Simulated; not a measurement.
# TiO2, PBEsol: a self-consistent calculation at fixed positions

Program: an electronic-structure code (development build), plane waves with its own PAW datasets. The system is an isolated atom, molecule or cluster in a periodic box.

## Input

Lengths are in Å, energies in eV and positions fractional. Keys for the starting density, mixing and convergence are left out.

```yaml
crystal:
  lattice:
    - [11.81228, 0.0, 0.0]
    - [0.0, 13.100195, 0.0]
    - [0.0, 0.0, 13.846194]
  atoms:
    - { symbol: Ti, position: [0.521793662, 0.568807392, 0.540775689] }
    - { symbol: O, position: [0.478206338, 0.562618204, 0.407960986] }
    - { symbol: O, position: [0.514744583, 0.431192608, 0.592039014] }
kpoints:
  mp_grid: { grid: [1, 1, 1], shift: [0.0, 0.0, 0.0] }
magnetization:
  spin_polarized: false
scf:
  occupations: { method: methfessel_paxton, width: 0.0143 }
  lower_state_search: "off"
hamiltonian:
  pseudopotentials: { kind: paw }
  xc: pbesol
basis:
  ecutwfc: 420
```

## Result

- Free energy: -3591.2088 eV per cell, -1197.0696 eV per atom (its zero depends on the PAW datasets)
- Energy extrapolated to zero smearing: -3591.2088 eV per cell
- Valence electrons: 24
- k-points at the start of the run: 1
- Spin: not polarised

Electrons near each atom are the smooth valence density's integral over a sphere (radii in Å: Ti 1.40, O 0.95). The spheres may overlap, only waves up to 11 Å⁻¹ are summed, and the values aren't ionic charges.

| Atom | Electrons |
|---|---|
| Ti 1 | 10.96 |
| O 2 | 5.41 |
| O 3 | 5.39 |

Long-wave Fourier components of the smooth valence density, as its integral over the cell times exp(-iG·r), in electrons:

| h k l | d, Å | Re | Im |
|---|---|---|---|
| 0 0 1 | 13.846 | -21.1 | 2.63 |
| 0 1 0 | 13.100 | -21.4 | 4.12 |
| 1 0 0 | 11.812 | -23.2 | 1.13 |
| 0 1 1 | 9.516 | 20.5 | -6.27 |
| 0 1 -1 | 9.516 | 17.1 | -1.62 |
| 1 0 1 | 8.986 | 19.2 | -3.66 |
| 1 0 -1 | 8.986 | 21.5 | 1.47 |
| 1 1 0 | 8.773 | 20.7 | -4.98 |
| 1 -1 0 | 8.773 | 20.7 | 2.98 |
| 1 1 1 | 7.410 | -18.7 | 6.86 |
| 1 1 -1 | 7.410 | -17.5 | 2.70 |
| 1 -1 1 | 7.410 | -15.5 | -0.40 |
| 1 -1 -1 | 7.410 | -20.9 | -5.29 |
| 0 0 2 | 6.923 | 13.6 | -4.74 |

This state isn't known to be the ground state.
